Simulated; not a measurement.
# Zn4Ca2Sb4, r2SCAN: a self-consistent calculation at fixed positions

Program: an electronic-structure code (development build), plane waves with its own PAW datasets. The cell is a known structure type with other elements put in, at an estimated volume, with no exact symmetry. It was generated, and needn't be a real material.

## Input

Lengths are in Å, energies in eV and positions fractional. Keys for the starting density, mixing and convergence are left out.

```yaml
crystal:
  lattice:
    - [6.57624902, 3.77523145, 0.16885743]
    - [-2.10895866, 3.63125601, 0.0238155]
    - [0.12188725, 0.11658971, 7.39580966]
  atoms:
    - { symbol: Zn, position: [0.157759, 0.543108, 0.629154] }
    - { symbol: Zn, position: [0.651819, 0.997395, 0.636743] }
    - { symbol: Zn, position: [0.326043, 0.02513, 0.356506] }
    - { symbol: Zn, position: [0.829594, 0.489149, 0.372805] }
    - { symbol: Ca, position: [0.980999, 0.983686, 0.005461] }
    - { symbol: Ca, position: [0.506045, 0.493427, 0.023303] }
    - { symbol: Sb, position: [0.187001, 0.566237, 0.242348] }
    - { symbol: Sb, position: [0.665946, 0.937806, 0.255947] }
    - { symbol: Sb, position: [0.341378, 0.971073, 0.771984] }
    - { symbol: Sb, position: [0.830611, 0.47187, 0.75202] }
kpoints:
  mp_grid: { grid: [3, 4, 3], shift: [0.5, 0.0, 0.0] }
magnetization:
  spin_polarized: false
scf:
  occupations: { method: methfessel_paxton, width: 0.2609 }
  lower_state_search: "off"
hamiltonian:
  pseudopotentials: { kind: paw }
  xc: r2scan
basis:
  ecutwfc: 500
```

## Result

- Free energy: -42946.4145 eV per cell, -4294.6415 eV per atom (its zero depends on the PAW datasets)
- Energy extrapolated to zero smearing: -42946.4154 eV per cell
- Valence electrons: 128
- k-points at the start of the run: 19
- Spin: not polarised

Electrons near each atom are the smooth valence density's integral over a sphere (radii in Å: Zn 1.40, Ca 1.40, Sb 1.40). The spheres may overlap, only waves up to 11 Å⁻¹ are summed, and the values aren't ionic charges.

| Atom | Electrons |
|---|---|
| Zn 1 | 11.21 |
| Zn 2 | 11.31 |
| Zn 3 | 11.36 |
| Zn 4 | 11.26 |
| Ca 5 | 8.49 |
| Ca 6 | 8.56 |
| Sb 7 | 13.39 |
| Sb 8 | 13.41 |
| Sb 9 | 13.35 |
| Sb 10 | 13.37 |

Long-wave Fourier components of the smooth valence density, as its integral over the cell times exp(-iG·r), in electrons:

| h k l | d, Å | Re | Im |
|---|---|---|---|
| 1 0 0 | 7.577 | -2.62 | 0.69 |
| 0 0 1 | 7.390 | -10.0 | -1.83 |
| 1 0 1 | 5.412 | -2.88 | 0.24 |
| 1 0 -1 | 5.177 | 1.08 | -2.62 |
| 0 1 0 | 4.199 | 0.31 | 9.91 |
| 2 0 0 | 3.789 | -27.0 | 1.10 |
| 0 0 2 | 3.695 | -32.8 | 0.39 |
| 1 -1 0 | 3.681 | -29.8 | -1.38 |
| 0 1 1 | 3.669 | 5.95 | 0.75 |
| 1 1 0 | 3.664 | -20.2 | -0.85 |
| 0 1 -1 | 3.633 | -3.22 | -0.26 |
| 2 0 1 | 3.434 | 12.9 | 7.91 |
| 1 0 2 | 3.381 | 3.34 | 1.62 |
| 1 1 1 | 3.325 | 33.4 | 0.27 |

This state isn't known to be the ground state.
